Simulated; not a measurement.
# N4Be4Ca2, a composed functional: a self-consistent calculation at fixed positions

Program: an electronic-structure code (development build), plane waves with its own PAW datasets. The cell is strained, with displaced atoms. It was generated, and needn't be a real material.

## Input

Lengths are in Å, energies in eV and positions fractional. Keys for the starting density, mixing and convergence are left out.

```yaml
crystal:
  lattice:
    - [-2.703734, 2.699918, 3.517964]
    - [2.697572, -2.527377, 3.373501]
    - [2.941215, 2.764858, -3.378483]
  atoms:
    - { symbol: "N", position: [0.335815, 0.840716, 0.171572] }
    - { symbol: "N", position: [0.820804, 0.655794, 0.503147] }
    - { symbol: "N", position: [0.657426, 0.156772, 0.80802] }
    - { symbol: "N", position: [0.168965, 0.365539, 0.520457] }
    - { symbol: Be, position: [0.871357, 0.371214, 0.242188] }
    - { symbol: Be, position: [0.349769, 0.097481, 0.473982] }
    - { symbol: Be, position: [0.157523, 0.660351, 0.787024] }
    - { symbol: Be, position: [0.625822, 0.874349, 0.491798] }
    - { symbol: Ca, position: [0.268171, 0.252075, 0.992166] }
    - { symbol: Ca, position: [0.758754, 0.784216, 0.00517] }
kpoints:
  mp_grid: { grid: [4, 4, 5], shift: [0.0, 0.5, 0.5] }
magnetization:
  spin_polarized: false
scf:
  occupations: { method: fermi_dirac }
  lower_state_search: "off"
hamiltonian:
  pseudopotentials: { kind: paw }
  xc: { exchange: slater, correlation: lda }
basis:
  ecutwfc: 420
```

## Result

- Free energy: -5404.4950 eV per cell, -540.4495 eV per atom (its zero depends on the PAW datasets)
- Energy extrapolated to zero smearing: -5404.4950 eV per cell
- Valence electrons: 48
- k-points at the start of the run: 40
- Spin: not polarised

Electrons near each atom are the smooth valence density's integral over a sphere (radii in Å: N 1.02, Be 1.31, Ca 1.40). The spheres may overlap, only waves up to 11 Å⁻¹ are summed, and the values aren't ionic charges.

| Atom | Electrons |
|---|---|
| N 1 | 5.14 |
| N 2 | 5.03 |
| N 3 | 5.00 |
| N 4 | 5.04 |
| Be 5 | 3.58 |
| Be 6 | 3.99 |
| Be 7 | 3.98 |
| Be 8 | 4.35 |
| Ca 9 | 8.58 |
| Ca 10 | 8.60 |

Long-wave Fourier components of the smooth valence density, as the integral over the cell of the density times exp(-iG·r), in electrons:

| h k l | d, Å | Re | Im |
|---|---|---|---|
| 1 0 0 | 4.380 | -1.14 | -0.13 |
| 1 0 -1 | 4.366 | -0.60 | -0.66 |
| 0 1 0 | 4.344 | 1.18 | 0.50 |
| 0 1 -1 | 4.169 | 1.10 | 0.21 |
| 0 0 1 | 4.090 | 7.28 | 0.78 |
| 1 -1 0 | 3.754 | 6.76 | 0.62 |
| 1 1 -1 | 3.442 | 6.46 | 2.58 |
| 1 -1 -1 | 2.812 | 5.27 | -0.13 |
| 1 -1 1 | 2.722 | 4.28 | 0.08 |
| 1 1 0 | 2.680 | -14.2 | 2.13 |
| 1 1 -2 | 2.590 | -13.9 | 1.25 |
| 2 0 -1 | 2.587 | -13.3 | 2.37 |
| 0 2 -1 | 2.490 | -13.9 | 2.38 |
| 0 1 1 | 2.440 | 9.74 | -0.24 |

This state isn't known to be the ground state.
